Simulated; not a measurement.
# S6PdTa2, PBE: a self-consistent calculation at fixed positions

Program: an electronic-structure code (development build), plane waves with its own PAW datasets. The cell matches entry 4344384 of the Crystallography Open Database, at 1.024 times its volume per atom.

## Input

Lengths are in Å, energies in eV and positions fractional. Keys for the starting density, mixing and convergence are left out.

```yaml
crystal:
  lattice:
    - [0.0, 3.29796, 0.0]
    - [5.940258, -1.64898, 0.0]
    - [-1.585097, 1.64898, -9.057445]
  atoms:
    - { symbol: S, position: [0.01129, 0.78154, 0.75896] }
    - { symbol: S, position: [0.98871, 0.21846, 0.24104] }
    - { symbol: Pd, position: [0.0, 0.0, 0.0] }
    - { symbol: S, position: [0.78096, 0.68914, 0.12722] }
    - { symbol: S, position: [0.21904, 0.31086, 0.87278] }
    - { symbol: Ta, position: [0.31514, 0.92395, 0.29367] }
    - { symbol: Ta, position: [0.68486, 0.07605, 0.70633] }
    - { symbol: S, position: [0.34127, 0.22245, 0.53991] }
    - { symbol: S, position: [0.65873, 0.77755, 0.46009] }
kpoints:
  mp_grid: { grid: [6, 3, 2], shift: [0.5, 0.5, 0.0] }
magnetization:
  spin_polarized: false
scf:
  occupations: { method: methfessel_paxton, width: 0.0242 }
  lower_state_search: "off"
hamiltonian:
  pseudopotentials: { kind: paw }
  xc: pbe
basis:
  ecutwfc: 420
```

## Result

- Free energy: -32257.3573 eV per cell, -3584.1508 eV per atom (its zero depends on the PAW datasets)
- Energy extrapolated to zero smearing: -32257.3573 eV per cell
- Valence electrons: 80
- k-points at the start of the run: 18
- Spin: not polarised

Electrons near each atom are the smooth valence density's integral over a sphere (radii in Å: S 1.32, Pd 1.40, Ta 1.40). The spheres may overlap, only waves up to 11 Å⁻¹ are summed, and the values aren't ionic charges.

| Atom | Electrons |
|---|---|
| S 1 | 5.40 |
| S 2 | 5.40 |
| Pd 3 | 17.47 |
| S 4 | 5.42 |
| S 5 | 5.42 |
| Ta 6 | 11.21 |
| Ta 7 | 11.21 |
| S 8 | 5.41 |
| S 9 | 5.41 |

Long-wave Fourier components of the smooth valence density, as its integral over the cell times exp(-iG·r), in electrons:

| h k l | d, Å | Re | Im |
|---|---|---|---|
| 0 0 1 | 9.057 | 8.23 | 0.00 |
| 0 1 0 | 5.851 | 34.4 | 0.00 |
| 0 1 -1 | 5.354 | -1.55 | 0.00 |
| 0 1 1 | 4.569 | 14.3 | 0.00 |
| 0 0 2 | 4.529 | -2.30 | 0.00 |
| 0 1 -2 | 3.924 | 2.28 | 0.00 |
| 0 1 2 | 3.315 | -0.15 | 0.00 |
| 1 0 0 | 3.152 | 10.2 | 0.00 |
| 1 -1 1 | 3.152 | 10.2 | 0.00 |
| 1 0 1 | 3.102 | 10.9 | 0.00 |
| 1 -1 0 | 3.102 | 10.9 | 0.00 |
| 0 0 3 | 3.019 | 12.6 | 0.00 |
| 0 2 -1 | 2.936 | 5.11 | 0.00 |
| 0 2 0 | 2.926 | 5.84 | 0.00 |

This state isn't known to be the ground state.
